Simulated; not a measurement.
# Nb3RhCr4N4, PBE: a self-consistent calculation at fixed positions

Program: an electronic-structure code (development build), plane waves with its own PAW datasets. The cell is a crystal's, with a point defect. It was generated, and needn't be a real material.

## Input

Lengths are in Å, energies in eV and positions fractional. Keys for the starting density, mixing and convergence are left out.

```yaml
crystal:
  lattice:
    - [4.20831, 0.024463, -0.135072]
    - [0.024463, 4.235246, 0.085192]
    - [-0.232111, 0.146395, 7.203029]
  atoms:
    - { symbol: Nb, position: [0.002678, 0.517317, 0.675036] }
    - { symbol: Rh, position: [0.496686, 0.999485, 0.673894] }
    - { symbol: Nb, position: [0.008632, 0.015019, 0.325855] }
    - { symbol: Nb, position: [0.501348, 0.489194, 0.326096] }
    - { symbol: Cr, position: [0.002638, 0.999734, 0.922987] }
    - { symbol: Cr, position: [0.490691, 0.496578, 0.91355] }
    - { symbol: Cr, position: [0.997472, 0.500169, 0.096847] }
    - { symbol: Cr, position: [0.495992, 0.999475, 0.095848] }
    - { symbol: "N", position: [0.004392, 0.004867, 0.618053] }
    - { symbol: "N", position: [0.501959, 0.502893, 0.631463] }
    - { symbol: "N", position: [0.989906, 0.500712, 0.370682] }
    - { symbol: "N", position: [0.502921, 0.007307, 0.374015] }
kpoints:
  mp_grid: { grid: [4, 4, 3], shift: [0.0, 0.5, 0.5] }
magnetization:
  spin_polarized: false
scf:
  occupations: { method: gaussian, width: 0.2078 }
hamiltonian:
  pseudopotentials: { kind: paw }
  xc: pbe
total_charge: -1
basis:
  ecutwfc: 420
```

## Result

- Free energy: -35091.2896 eV per cell, -2924.2741 eV per atom (its zero depends on the PAW datasets)
- Energy extrapolated to zero smearing: -35091.2402 eV per cell
- Valence electrons: 133
- k-points at the start of the run: 24
- Spin: not polarised

Electrons near each atom are the smooth valence density's integral over a sphere (radii in Å: Nb 1.40, Rh 1.40, Cr 1.40, N 1.02). The spheres may overlap, only waves up to 11 Å⁻¹ are summed, and the values aren't ionic charges.

| Atom | Electrons |
|---|---|
| Nb 1 | 11.93 |
| Rh 2 | 16.78 |
| Nb 3 | 12.13 |
| Nb 4 | 12.09 |
| Cr 5 | 13.91 |
| Cr 6 | 14.00 |
| Cr 7 | 14.23 |
| Cr 8 | 14.18 |
| N 9 | 5.10 |
| N 10 | 5.12 |
| N 11 | 5.24 |
| N 12 | 5.20 |

Long-wave Fourier components of the smooth valence density, as its integral over the cell times exp(-iG·r), in electrons:

| h k l | d, Å | Re | Im |
|---|---|---|---|
| 0 0 1 | 7.187 | 8.05 | 1.51 |
| 0 1 0 | 4.232 | 4.17 | -0.86 |
| 1 0 0 | 4.202 | -4.12 | -1.54 |
| 1 0 -1 | 3.734 | 1.45 | 3.88 |
| 0 1 1 | 3.714 | -3.91 | 3.18 |
| 0 0 2 | 3.594 | -3.08 | -4.97 |
| 0 1 -1 | 3.583 | 0.09 | -2.78 |
| 1 0 1 | 3.529 | 2.69 | -5.04 |
| 1 1 0 | 3.002 | -4.00 | -0.07 |
| 1 -1 0 | 2.962 | -3.92 | -1.49 |
| 1 0 -2 | 2.822 | 3.21 | -2.60 |
| 1 -1 -1 | 2.813 | 2.53 | -1.81 |
| 0 1 2 | 2.796 | 1.26 | -3.65 |
| 1 1 -1 | 2.787 | 3.78 | -2.05 |

This state isn't known to be the ground state.
